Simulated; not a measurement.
# Ni2Te2, PBE +U: a self-consistent calculation at fixed positions

Program: an electronic-structure code (development build), plane waves with its own PAW datasets. The cell is a known structure type with other elements put in, at an estimated volume. It was generated, and needn't be a real material.

## Input

Lengths are in Å, energies in eV and positions fractional. Keys for the starting density, mixing and convergence are left out.

```yaml
crystal:
  lattice:
    - [5.72657884, 2.86328942, 2.86328942]
    - [2.86328942, 5.72657884, 2.86328942]
    - [2.86328942, 2.86328942, 5.72657884]
  atoms:
    - { symbol: Ni, position: [0.0, 0.0, 0.0], spin: 2.0 }
    - { symbol: Ni, position: [0.5, 0.5, 0.5], spin: 2.0 }
    - { symbol: Te, position: [0.25, 0.25, 0.25] }
    - { symbol: Te, position: [0.75, 0.75, 0.75] }
kpoints:
  mp_grid: { grid: [5, 5, 5], shift: [0.0, 0.0, 0.0] }
magnetization:
  spin_polarized: true
scf:
  occupations: { method: fermi_dirac }
hamiltonian:
  pseudopotentials: { kind: paw }
  xc: pbe
  hubbard:
    projectors: all-electron-ortho-atomic
    sites: [{ species: Ni, l: d, u_eff: 4.68 }]
basis:
  ecutwfc: 420
```

## Result

- Free energy: -25635.7493 eV per cell, -6408.9373 eV per atom (its zero depends on the PAW datasets)
- Energy extrapolated to zero smearing: -25635.7192 eV per cell
- Valence electrons: 68
- k-points at the start of the run: 63 (the crystal's symmetry wasn't imposed)
- Spin: collinear
- Total spin moment of the cell: about 1.8 μB

Electrons near each atom are the smooth valence density's integral over a sphere (radii in Å: Ni 1.38, Te 1.40). The spheres may overlap, only waves up to 11 Å⁻¹ are summed, and the values aren't ionic charges. The spin moments are the program's own, from other spheres that don't overlap.

| Atom | Electrons | Spin moment, μB |
|---|---|---|
| Ni 1 | 17.18 | 0.99 |
| Ni 2 | 17.18 | 0.99 |
| Te 3 | 13.96 | -0.07 |
| Te 4 | 13.96 | -0.07 |

Long-wave Fourier components of the smooth valence density, as the integral over the cell of the density times exp(-iG·r), in electrons:

| h k l | d, Å | Re | Im |
|---|---|---|---|
| 0 1 1 | 3.306 | 8.09 | 0.00 |
| 1 0 1 | 3.306 | 8.09 | 0.00 |
| 1 1 0 | 3.306 | 8.09 | 0.00 |
| 2 2 2 | 3.306 | 8.07 | 0.00 |
| 1 1 2 | 2.863 | 44.4 | 0.00 |
| 2 1 1 | 2.863 | 44.3 | 0.00 |
| 1 2 1 | 2.863 | 44.5 | 0.00 |
| 1 0 -1 | 2.025 | 33.3 | 0.00 |
| 1 -1 0 | 2.025 | 33.4 | 0.00 |
| 0 1 -1 | 2.025 | 33.6 | 0.00 |
| 2 3 3 | 2.025 | 33.6 | 0.00 |
| 3 2 3 | 2.025 | 33.4 | 0.00 |
| 3 3 2 | 2.025 | 33.4 | 0.00 |
| 0 0 2 | 1.727 | 8.82 | 0.00 |

This state isn't known to be the ground state.
